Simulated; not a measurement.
# BaCoO3, a composed functional: a self-consistent calculation at fixed positions

Program: an electronic-structure code (development build), plane waves with its own PAW datasets. The cell is a known structure type with other elements put in, at an estimated volume. It was generated, and needn't be a real material.

## Input

Lengths are in Å, energies in eV and positions fractional. Keys for the starting density, mixing and convergence are left out.

```yaml
crystal:
  lattice:
    - [3.88228855, 0.0, 0.0]
    - [0.0, 3.88228855, 0.0]
    - [0.0, 0.0, 3.88228855]
  atoms:
    - { symbol: Ba, position: [0.0, 0.0, 0.0] }
    - { symbol: Co, position: [0.5, 0.5, 0.5] }
    - { symbol: O, position: [0.0, 0.5, 0.5] }
    - { symbol: O, position: [0.5, 0.0, 0.5] }
    - { symbol: O, position: [0.5, 0.5, 0.0] }
kpoints:
  mp_grid: { grid: [5, 5, 5], shift: [0.0, 0.0, 0.0] }
magnetization:
  spin_polarized: false
scf:
  occupations: { method: cold, width: 0.0491 }
  lower_state_search: "off"
hamiltonian:
  pseudopotentials: { kind: paw }
  xc: { exchange: r2scan, correlation: pbe }
basis:
  ecutwfc: 500
```

## Result

- Free energy: -12801.6489 eV per cell, -2560.3298 eV per atom (its zero depends on the PAW datasets)
- Energy extrapolated to zero smearing: -12801.6470 eV per cell
- Valence electrons: 45
- k-points at the start of the run: 10
- Spin: not polarised

Electrons near each atom are the smooth valence density's integral over a sphere (radii in Å: Ba 1.40, Co 1.39, O 0.95). The spheres may overlap, only waves up to 11 Å⁻¹ are summed, and the values aren't ionic charges.

| Atom | Electrons |
|---|---|
| Ba 1 | 7.46 |
| Co 2 | 17.45 |
| O 3 | 5.68 |
| O 4 | 5.68 |
| O 5 | 5.68 |

Long-wave Fourier components of the smooth valence density, as the integral over the cell of the density times exp(-iG·r), in electrons:

| h k l | d, Å | Re | Im |
|---|---|---|---|
| 0 0 1 | 3.882 | -13.7 | 0.00 |
| 0 1 0 | 3.882 | -13.7 | 0.00 |
| 1 0 0 | 3.882 | -13.7 | 0.00 |
| 0 1 1 | 2.745 | 10.4 | 0.00 |
| 0 1 -1 | 2.745 | 10.4 | 0.00 |
| 1 0 1 | 2.745 | 10.4 | 0.00 |
| 1 0 -1 | 2.745 | 10.4 | 0.00 |
| 1 1 0 | 2.745 | 10.4 | 0.00 |
| 1 -1 0 | 2.745 | 10.4 | 0.00 |
| 1 1 1 | 2.241 | 1.66 | 0.00 |
| 1 1 -1 | 2.241 | 1.66 | 0.00 |
| 1 -1 1 | 2.241 | 1.66 | 0.00 |
| 1 -1 -1 | 2.241 | 1.66 | 0.00 |
| 0 0 2 | 1.941 | 18.7 | 0.00 |

This state isn't known to be the ground state. Spin polarisation was switched off, and a magnetic state may lie much lower.
